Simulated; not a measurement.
# Sr2V2O6, PBE +U: a self-consistent calculation at fixed positions

Program: an electronic-structure code (development build), plane waves with its own PAW datasets. The cell matches entry 1512118 of the Crystallography Open Database, at 1.043 times its volume per atom.

## Input

Lengths are in Å, energies in eV and positions fractional. Keys for the starting density, mixing and convergence are left out.

```yaml
crystal:
  lattice:
    - [3.89686556, 3.89686556, 0.0]
    - [0.0, 3.89686556, 3.89686556]
    - [3.89686556, 0.0, 3.89686556]
  atoms:
    - { symbol: Sr, position: [0.0, 0.0, 0.0], spin: 0.0 }
    - { symbol: Sr, position: [0.5, 0.5, 0.5], spin: 0.0 }
    - { symbol: V, position: [0.25, 0.25, 0.25], spin: 2.0 }
    - { symbol: V, position: [0.75, 0.75, 0.75], spin: 2.0 }
    - { symbol: O, position: [0.0, 0.0, 0.5], spin: 0.0 }
    - { symbol: O, position: [0.5, 0.5, 0.0], spin: 0.0 }
    - { symbol: O, position: [0.0, 0.5, 0.0], spin: 0.0 }
    - { symbol: O, position: [0.5, 0.0, 0.5], spin: 0.0 }
    - { symbol: O, position: [0.0, 0.5, 0.5], spin: 0.0 }
    - { symbol: O, position: [0.5, 0.0, 0.0], spin: 0.0 }
kpoints:
  mp_grid: { grid: [4, 4, 4], shift: [0.0, 0.0, 0.0] }
magnetization:
  spin_polarized: true
scf:
  occupations: { method: fermi_dirac }
hamiltonian:
  pseudopotentials: { kind: paw }
  xc: pbe
  hubbard:
    projectors: all-electron-ortho-atomic
    sites: [{ species: V, l: d, u_eff: 4.76 }]
basis:
  ecutwfc: 420
```

## Result

- Free energy: -16321.6102 eV per cell, -1632.1610 eV per atom (its zero depends on the PAW datasets)
- Energy extrapolated to zero smearing: -16321.6085 eV per cell
- Valence electrons: 82
- k-points at the start of the run: 36 (the crystal's symmetry wasn't imposed)
- Spin: collinear
- Total spin moment of the cell: about 2.0 μB

Electrons near each atom are the smooth valence density's integral over a sphere (radii in Å: Sr 1.40, V 1.40, O 0.95). The spheres may overlap, only waves up to 11 Å⁻¹ are summed, and the values aren't ionic charges. The spin moments are the program's own, from other spheres that don't overlap.

| Atom | Electrons | Spin moment, μB |
|---|---|---|
| Sr 1 | 8.07 | 0.00 |
| Sr 2 | 8.07 | 0.00 |
| V 3 | 13.12 | 0.86 |
| V 4 | 13.12 | 0.86 |
| O 5 | 5.74 | -0.03 |
| O 6 | 5.74 | -0.03 |
| O 7 | 5.74 | -0.03 |
| O 8 | 5.74 | -0.03 |
| O 9 | 5.74 | -0.03 |
| O 10 | 5.74 | -0.03 |

Long-wave Fourier components of the smooth valence density, as its integral over the cell times exp(-iG·r), in electrons:

| h k l | d, Å | Re | Im |
|---|---|---|---|
| 0 1 1 | 3.897 | -17.1 | 0.00 |
| 1 0 1 | 3.897 | -17.2 | 0.00 |
| 1 1 0 | 3.897 | -17.2 | 0.00 |
| 0 1 -1 | 2.756 | 15.0 | 0.00 |
| 1 0 -1 | 2.756 | 14.9 | 0.00 |
| 1 1 2 | 2.756 | 14.9 | 0.00 |
| 1 2 1 | 2.756 | 15.1 | 0.00 |
| 1 -1 0 | 2.756 | 15.1 | 0.00 |
| 2 1 1 | 2.756 | 15.0 | 0.00 |
| 1 2 2 | 2.350 | 0.00 | 0.08 |
| 1 -1 -1 | 2.350 | 0.00 | 0.08 |
| 1 0 2 | 2.350 | 0.00 | 0.02 |
| 1 1 -1 | 2.350 | 0.00 | 0.02 |
| 1 2 0 | 2.350 | 0.00 | -0.09 |

This state isn't known to be the ground state.
